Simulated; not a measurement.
# O6V4, a composed functional: a self-consistent calculation at fixed positions

Program: an electronic-structure code (development build), plane waves with its own PAW datasets. The cell is strained, with displaced atoms. It was generated, and needn't be a real material.

## Input

Lengths are in Å, energies in eV and positions fractional. Keys for the starting density, mixing and convergence are left out.

```yaml
crystal:
  lattice:
    - [4.25504025, 2.45347977, 0.01014746]
    - [4.25002062, -2.44484946, 0.06243869]
    - [5.47073316, 0.0541702, -4.57162542]
  atoms:
    - { symbol: O, position: [0.1930868, 0.499015, 0.25197795] }
    - { symbol: O, position: [0.49515129, 0.81634865, 0.24929579] }
    - { symbol: O, position: [0.81330651, 0.49448769, 0.7576746] }
    - { symbol: O, position: [0.49423126, 0.19006845, 0.75020369] }
    - { symbol: O, position: [0.19748552, 0.80663289, 0.749876] }
    - { symbol: O, position: [0.82232891, 0.18365844, 0.25136227] }
    - { symbol: V, position: [0.76921233, 0.77878964, 0.95109188] }
    - { symbol: V, position: [0.23055364, 0.228984, 0.54450767] }
    - { symbol: V, position: [0.2334247, 0.22982784, 0.04003134] }
    - { symbol: V, position: [0.77408886, 0.76829368, 0.45148197] }
kpoints:
  mp_grid: { grid: [3, 3, 2], shift: [0, 0, 0] }
magnetization:
  spin_polarized: false
scf:
  occupations: { method: fermi_dirac }
hamiltonian:
  pseudopotentials: { kind: paw }
  xc: { preset: r2scan0, exx: 0.058 }
basis:
  ecutwfc: 500
```

## Result

The hybrid ran on the mesh above. Its free energy and density were then corrected to a 5×5×4 mesh, by adding the change that an r2SCAN run showed between the two meshes.

- Free energy: -15074.9023 eV per cell, -1507.4902 eV per atom (its zero depends on the PAW datasets)
- Valence electrons: 88
- k-points at the start of the run: 10
- Spin: not polarised

Electrons near each atom are the smooth valence density's integral over a sphere (radii in Å: O 0.95, V 1.40). The spheres may overlap, only waves up to 11 Å⁻¹ are summed, and the values aren't ionic charges.

| Atom | Electrons |
|---|---|
| O 1 | 5.85 |
| O 2 | 5.84 |
| O 3 | 5.79 |
| O 4 | 5.87 |
| O 5 | 6.26 |
| O 6 | 6.34 |
| V 7 | 14.54 |
| V 8 | 14.56 |
| V 9 | 14.95 |
| V 10 | 14.40 |

Long-wave Fourier components of the smooth valence density, as its integral over the cell times exp(-iG·r), in electrons:

| h k l | d, Å | Re | Im |
|---|---|---|---|
| 0 0 1 | 4.617 | 0.25 | 0.33 |
| 1 1 1 | 4.120 | -0.05 | -0.13 |
| 1 0 1 | 4.053 | -0.47 | -0.18 |
| 0 1 1 | 4.003 | 0.96 | -0.36 |
| 0 1 0 | 3.688 | 2.90 | -0.21 |
| 1 0 0 | 3.633 | 2.23 | -0.67 |
| 1 1 2 | 3.540 | -37.3 | -0.47 |
| 1 1 0 | 2.755 | -28.0 | 0.32 |
| 1 0 2 | 2.675 | -11.5 | 0.40 |
| 0 1 2 | 2.625 | -10.6 | -0.75 |
| 2 1 2 | 2.454 | -6.54 | 0.62 |
| 1 -1 0 | 2.449 | 16.8 | 0.42 |
| 1 2 2 | 2.448 | -6.55 | 0.23 |
| 0 1 -1 | 2.367 | 0.02 | 0.04 |

This state isn't known to be the ground state.
